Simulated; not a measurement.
# Ag4As4Rh4, r2SCAN: a self-consistent calculation at fixed positions

Program: an electronic-structure code (development build), plane waves with its own PAW datasets. The cell is a known structure type with other elements put in, at an estimated volume. It was generated, and needn't be a real material.

## Input

Lengths are in Å, energies in eV and positions fractional. Keys for the starting density, mixing and convergence are left out.

```yaml
crystal:
  lattice:
    - [7.076911, 0.0, 0.0]
    - [0.0, 4.046136, 0.0]
    - [0.0, 0.0, 6.917436]
  atoms:
    - { symbol: Ag, position: [0.9982, 0.25, 0.7278] }
    - { symbol: Ag, position: [0.5018, 0.75, 0.2278] }
    - { symbol: Ag, position: [0.4982, 0.25, 0.7722] }
    - { symbol: Ag, position: [0.0018, 0.75, 0.2722] }
    - { symbol: As, position: [0.2361, 0.25, 0.0875] }
    - { symbol: As, position: [0.2639, 0.75, 0.5875] }
    - { symbol: As, position: [0.7361, 0.25, 0.4125] }
    - { symbol: As, position: [0.7639, 0.75, 0.9125] }
    - { symbol: Rh, position: [0.2788, 0.25, 0.4242] }
    - { symbol: Rh, position: [0.2212, 0.75, 0.9242] }
    - { symbol: Rh, position: [0.7788, 0.25, 0.0758] }
    - { symbol: Rh, position: [0.7212, 0.75, 0.5758] }
kpoints:
  mp_grid: { grid: [3, 5, 3], shift: [0.5, 0.5, 0.0] }
magnetization:
  spin_polarized: false
scf:
  occupations: { method: fermi_dirac }
  lower_state_search: "off"
hamiltonian:
  pseudopotentials: { kind: paw }
  xc: r2scan
basis:
  ecutwfc: 500
```

## Result

- Free energy: -75535.2899 eV per cell, -6294.6075 eV per atom (its zero depends on the PAW datasets)
- Energy extrapolated to zero smearing: -75535.1897 eV per cell
- Valence electrons: 204
- k-points at the start of the run: 12
- Spin: not polarised

Electrons near each atom are the smooth valence density's integral over a sphere (radii in Å: Ag 1.40, As 1.40, Rh 1.40). The spheres may overlap, only waves up to 11 Å⁻¹ are summed, and the values aren't ionic charges.

| Atom | Electrons |
|---|---|
| Ag 1 | 18.06 |
| Ag 2 | 18.06 |
| Ag 3 | 18.06 |
| Ag 4 | 18.06 |
| As 5 | 14.49 |
| As 6 | 14.49 |
| As 7 | 14.49 |
| As 8 | 14.49 |
| Rh 9 | 16.59 |
| Rh 10 | 16.59 |
| Rh 11 | 16.59 |
| Rh 12 | 16.59 |

Long-wave Fourier components of the smooth valence density, as its integral over the cell times exp(-iG·r), in electrons:

| h k l | d, Å | Re | Im |
|---|---|---|---|
| 1 0 1 | 4.947 | 3.85 | 0.00 |
| 1 0 -1 | 4.947 | 3.85 | 0.00 |
| 2 0 0 | 3.538 | -32.6 | 0.00 |
| 0 1 1 | 3.493 | 10.1 | 0.00 |
| 0 1 -1 | 3.493 | -10.1 | 0.00 |
| 0 0 2 | 3.459 | -5.65 | 0.00 |
| 2 0 1 | 3.150 | 2.29 | 0.00 |
| 2 0 -1 | 3.150 | -2.29 | 0.00 |
| 1 1 1 | 3.132 | 3.91 | 0.00 |
| 1 1 -1 | 3.132 | 3.91 | 0.00 |
| 1 -1 1 | 3.132 | -3.91 | 0.00 |
| 1 -1 -1 | 3.132 | -3.91 | 0.00 |
| 1 0 2 | 3.107 | -0.72 | 0.00 |
| 1 0 -2 | 3.107 | 0.72 | 0.00 |

This state isn't known to be the ground state.
